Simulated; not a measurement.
# Co2Ge2Nd, r2SCAN: a self-consistent calculation at fixed positions

Program: an electronic-structure code (development build), plane waves with its own PAW datasets. The cell is a known structure type with other elements put in, at an estimated volume. It was generated, and needn't be a real material.

## Input

Lengths are in Å, energies in eV and positions fractional. Keys for the starting density, mixing and convergence are left out.

```yaml
crystal:
  lattice:
    - [0.0, 4.152244, 0.0]
    - [4.152244, 0.0, 0.0]
    - [2.076122, 2.076122, -4.828054]
  atoms:
    - { symbol: Co, position: [0.75, 0.25, 0.5], spin: 3.0 }
    - { symbol: Co, position: [0.25, 0.75, 0.5], spin: -3.0 }
    - { symbol: Ge, position: [0.38, 0.38, 0.24] }
    - { symbol: Ge, position: [0.62, 0.62, 0.76] }
    - { symbol: Nd, position: [0.0, 0.0, 0.0], spin: 3.0 }
kpoints:
  mp_grid: { grid: [5, 5, 4], shift: [0.0, 0.0, 0.5] }
magnetization:
  spin_polarized: true
scf:
  occupations: { method: fermi_dirac }
hamiltonian:
  pseudopotentials: { kind: paw }
  xc: r2scan
basis:
  ecutwfc: 500
```

## Result

- Free energy: -26216.4896 eV per cell, -5243.2979 eV per atom (its zero depends on the PAW datasets)
- Energy extrapolated to zero smearing: -26216.4426 eV per cell
- Valence electrons: 76
- k-points at the start of the run: 30
- Spin: collinear
- Total spin moment of the cell: about 3.2 μB

Electrons near each atom are the smooth valence density's integral over a sphere (radii in Å: Co 1.39, Ge 1.40, Nd 1.40). The spheres may overlap, only waves up to 11 Å⁻¹ are summed, and the values aren't ionic charges. The spin moments are the program's own, from other spheres that don't overlap.

| Atom | Electrons | Spin moment, μB |
|---|---|---|
| Co 1 | 16.77 | 1.33 |
| Co 2 | 16.77 | -1.39 |
| Ge 3 | 13.42 | -0.01 |
| Ge 4 | 13.42 | -0.01 |
| Nd 5 | 11.67 | 3.15 |

Long-wave Fourier components of the smooth valence density, as its integral over the cell times exp(-iG·r), in electrons:

| h k l | d, Å | Re | Im |
|---|---|---|---|
| 0 0 1 | 4.828 | -18.4 | 0.00 |
| 0 1 0 | 3.814 | -7.50 | 0.00 |
| 0 1 1 | 3.814 | -7.50 | 0.01 |
| 1 0 0 | 3.814 | -7.50 | 0.00 |
| 1 0 1 | 3.814 | -7.50 | -0.01 |
| 1 1 1 | 2.936 | 0.51 | 0.00 |
| 1 -1 0 | 2.936 | 0.51 | 0.00 |
| 0 1 2 | 2.544 | 16.3 | 0.00 |
| 0 1 -1 | 2.544 | 16.3 | 0.00 |
| 1 0 2 | 2.544 | 16.3 | 0.00 |
| 1 0 -1 | 2.544 | 16.3 | 0.00 |
| 1 1 0 | 2.509 | 28.8 | 0.00 |
| 1 1 2 | 2.509 | 28.8 | 0.00 |
| 1 -1 1 | 2.509 | 28.8 | 0.00 |

This state isn't known to be the ground state. An open f shell has many self-consistent states, and a run often ends in a higher one.
